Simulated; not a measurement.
# Ca2CrO4, r2SCAN: a self-consistent calculation at fixed positions

Program: an electronic-structure code (development build), plane waves with its own PAW datasets. The cell is a known structure type with other elements put in, at an estimated volume. It was generated, and needn't be a real material.

## Input

Lengths are in Å, energies in eV and positions fractional. Keys for the starting density, mixing and convergence are left out.

```yaml
crystal:
  lattice:
    - [0.0, 3.68855951, 0.0]
    - [3.68855951, 0.0, 0.0]
    - [1.84427926, 1.84427926, -6.05167642]
  atoms:
    - { symbol: Ca, position: [0.3538, 0.3538, 0.2924] }
    - { symbol: Ca, position: [0.6462, 0.6462, 0.7076] }
    - { symbol: Cr, position: [0.0, 0.0, 0.0] }
    - { symbol: O, position: [0.5, 0.0, 0.0] }
    - { symbol: O, position: [0.0, 0.5, 0.0] }
    - { symbol: O, position: [0.163, 0.163, 0.674] }
    - { symbol: O, position: [0.837, 0.837, 0.326] }
kpoints:
  mp_grid: { grid: [5, 5, 3], shift: [0.5, 0.5, 0.5] }
magnetization:
  spin_polarized: true
scf:
  occupations: { method: fermi_dirac, width: 0.1027 }
hamiltonian:
  pseudopotentials: { kind: paw }
  xc: r2scan
basis:
  ecutwfc: 500
```

## Result

- Free energy: -9309.8425 eV per cell, -1329.9775 eV per atom (its zero depends on the PAW datasets)
- Energy extrapolated to zero smearing: -9309.8035 eV per cell
- Valence electrons: 58
- k-points at the start of the run: 24
- Spin: collinear
- Total spin moment of the cell: about 2.0 μB

Electrons near each atom are the smooth valence density's integral over a sphere (radii in Å: Ca 1.40, Cr 1.40, O 0.95). The spheres may overlap, only waves up to 11 Å⁻¹ are summed, and the values aren't ionic charges. The spin moments are the program's own, from other spheres that don't overlap.

| Atom | Electrons | Spin moment, μB |
|---|---|---|
| Ca 1 | 8.49 | 0.00 |
| Ca 2 | 8.49 | 0.00 |
| Cr 3 | 15.04 | 1.61 |
| O 4 | 5.83 | -0.03 |
| O 5 | 5.83 | -0.03 |
| O 6 | 5.69 | 0.03 |
| O 7 | 5.69 | 0.03 |

Long-wave Fourier components of the smooth valence density, as its integral over the cell times exp(-iG·r), in electrons:

| h k l | d, Å | Re | Im |
|---|---|---|---|
| 0 0 1 | 6.052 | 14.0 | 0.00 |
| 0 1 0 | 3.528 | 7.56 | 0.00 |
| 0 1 1 | 3.528 | 7.56 | 0.00 |
| 1 0 0 | 3.528 | 7.56 | 0.00 |
| 1 0 1 | 3.528 | 7.56 | 0.00 |
| 0 0 2 | 3.026 | 3.23 | 0.00 |
| 0 1 2 | 2.722 | 9.64 | 0.00 |
| 0 1 -1 | 2.722 | 9.64 | 0.00 |
| 1 0 2 | 2.722 | 9.64 | 0.00 |
| 1 0 -1 | 2.722 | 9.64 | 0.00 |
| 1 1 1 | 2.608 | 18.3 | 0.00 |
| 1 -1 0 | 2.608 | 18.3 | 0.00 |
| 1 1 0 | 2.395 | -5.68 | 0.00 |
| 1 1 2 | 2.395 | -5.68 | 0.00 |

This state isn't known to be the ground state.
